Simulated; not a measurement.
# Mn2V2, a composed functional: a self-consistent calculation at fixed positions

Program: an electronic-structure code (development build), plane waves with its own PAW datasets. The cell is a known structure type with other elements put in, at an estimated volume. It was generated, and needn't be a real material.

## Input

Lengths are in Å, energies in eV and positions fractional. Keys for the starting density, mixing and convergence are left out.

```yaml
crystal:
  lattice:
    - [2.968094, 0.0, 0.0]
    - [-0.563022, 4.721677, 0.0]
    - [0.0, 0.0, 4.238664]
  atoms:
    - { symbol: Mn, position: [0.9475, 0.807, 0.25], spin: 4.5 }
    - { symbol: Mn, position: [0.0525, 0.193, 0.75], spin: -4.5 }
    - { symbol: V, position: [0.5274, 0.279, 0.25], spin: 2.0 }
    - { symbol: V, position: [0.4726, 0.721, 0.75], spin: -2.0 }
kpoints:
  mp_grid: { grid: [6, 4, 4], shift: [0, 0, 0] }
magnetization:
  spin_polarized: true
scf:
  occupations: { method: fermi_dirac }
hamiltonian:
  pseudopotentials: { kind: paw }
  xc: { exchange: pbesol, correlation: pbesol, exx: { coeff: 0.137 } }
basis:
  ecutwfc: 420
```

## Result

- Free energy: -13522.6689 eV per cell, -3380.6672 eV per atom (its zero depends on the PAW datasets)
- Energy extrapolated to zero smearing: -13522.6407 eV per cell
- Valence electrons: 56
- k-points at the start of the run: 42
- Spin: collinear
- Total spin moment of the cell: about 1.5 μB

Electrons near each atom are the smooth valence density's integral over a sphere (radii in Å: Mn 1.40, V 1.40). The spheres may overlap, only waves up to 11 Å⁻¹ are summed, and the values aren't ionic charges. The spin moments are the program's own, from other spheres that don't overlap.

| Atom | Electrons | Spin moment, μB |
|---|---|---|
| Mn 1 | 14.51 | 3.37 |
| Mn 2 | 14.51 | 3.37 |
| V 3 | 12.20 | -2.19 |
| V 4 | 12.20 | -2.19 |

Long-wave Fourier components of the smooth valence density, as its integral over the cell times exp(-iG·r), in electrons:

| h k l | d, Å | Re | Im |
|---|---|---|---|
| 0 1 0 | 4.722 | 5.09 | 0.00 |
| 0 1 1 | 3.154 | 3.04 | 0.00 |
| 0 1 -1 | 3.154 | -3.04 | 0.00 |
| 1 0 0 | 2.947 | 3.21 | 0.00 |
| 1 -1 0 | 2.645 | 12.3 | 0.00 |
| 1 0 1 | 2.420 | 8.12 | 0.00 |
| 1 0 -1 | 2.420 | -8.12 | 0.00 |
| 1 1 0 | 2.377 | 5.19 | 0.00 |
| 0 2 0 | 2.361 | -25.8 | 0.00 |
| 1 -1 1 | 2.244 | -25.8 | 0.00 |
| 1 -1 -1 | 2.244 | 25.8 | 0.00 |
| 0 0 2 | 2.119 | -27.8 | 0.00 |
| 1 1 1 | 2.073 | 26.6 | 0.00 |
| 1 1 -1 | 2.073 | -26.6 | 0.00 |

This state isn't known to be the ground state.
